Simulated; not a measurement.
# F6B2Sb4, PBE: a self-consistent calculation at fixed positions

Program: an electronic-structure code (development build), plane waves with its own PAW datasets. The cell is disordered. It was generated, and needn't be a real material.

## Input

Lengths are in Å, energies in eV and positions fractional. Keys for the starting density, mixing and convergence are left out.

```yaml
crystal:
  lattice:
    - [5.477147, -0.55243, -0.290245]
    - [-0.609956, 7.051267, 0.431492]
    - [0.341034, 0.000147, 5.648444]
  atoms:
    - { symbol: F, position: [0.536672, 0.348348, 0.138733] }
    - { symbol: F, position: [0.216644, 0.313158, 0.668584] }
    - { symbol: F, position: [0.777825, 0.362461, 0.826033] }
    - { symbol: F, position: [0.403701, 0.540374, 0.459171] }
    - { symbol: B, position: [0.936016, 0.440265, 0.458322] }
    - { symbol: B, position: [0.105582, 0.398002, 0.068484] }
    - { symbol: F, position: [0.00459, 0.676173, 0.941135] }
    - { symbol: F, position: [0.795111, 0.6807, 0.260632] }
    - { symbol: Sb, position: [0.725689, 0.057126, 0.334641] }
    - { symbol: Sb, position: [0.525415, 0.673184, 0.884728] }
    - { symbol: Sb, position: [0.165373, 0.830943, 0.514091] }
    - { symbol: Sb, position: [0.237004, 0.037678, 0.999743] }
kpoints:
  mp_grid: { grid: [4, 3, 3], shift: [0.0, 0.5, 0.0] }
magnetization:
  spin_polarized: false
scf:
  occupations: { method: fermi_dirac }
  lower_state_search: "off"
hamiltonian:
  pseudopotentials: { kind: paw }
  xc: pbe
basis:
  ecutwfc: 420
```

## Result

- Free energy: -31084.6852 eV per cell, -2590.3904 eV per atom (its zero depends on the PAW datasets)
- Energy extrapolated to zero smearing: -31084.6014 eV per cell
- Valence electrons: 108
- k-points at the start of the run: 19
- Spin: not polarised

Electrons near each atom are the smooth valence density's integral over a sphere (radii in Å: F 0.96, B 1.15, Sb 1.40). The spheres may overlap, only waves up to 11 Å⁻¹ are summed, and the values aren't ionic charges.

| Atom | Electrons |
|---|---|
| F 1 | 6.58 |
| F 2 | 6.57 |
| F 3 | 6.55 |
| F 4 | 6.56 |
| B 5 | 1.88 |
| B 6 | 1.90 |
| F 7 | 6.61 |
| F 8 | 6.60 |
| Sb 9 | 12.74 |
| Sb 10 | 12.56 |
| Sb 11 | 12.82 |
| Sb 12 | 12.76 |

Long-wave Fourier components of the smooth valence density, as its integral over the cell times exp(-iG·r), in electrons:

| h k l | d, Å | Re | Im |
|---|---|---|---|
| 0 1 0 | 6.952 | -2.08 | 9.95 |
| 0 0 1 | 5.649 | 6.11 | -2.27 |
| 1 0 0 | 5.413 | -3.88 | -5.35 |
| 1 -1 0 | 4.726 | 4.64 | -10.3 |
| 0 1 1 | 4.514 | -5.06 | -13.5 |
| 0 1 -1 | 4.265 | -1.09 | 7.81 |
| 1 0 1 | 3.944 | 9.22 | 4.78 |
| 1 1 0 | 3.926 | 11.2 | -3.79 |
| 1 0 -1 | 3.873 | -19.4 | -0.02 |
| 1 -1 -1 | 3.668 | 7.98 | -13.3 |
| 1 -1 1 | 3.583 | 4.40 | -13.8 |
| 0 2 0 | 3.476 | -2.25 | -4.59 |
| 1 1 1 | 3.296 | 7.44 | -16.6 |
| 1 -2 0 | 3.214 | -14.2 | -8.24 |

This state isn't known to be the ground state.
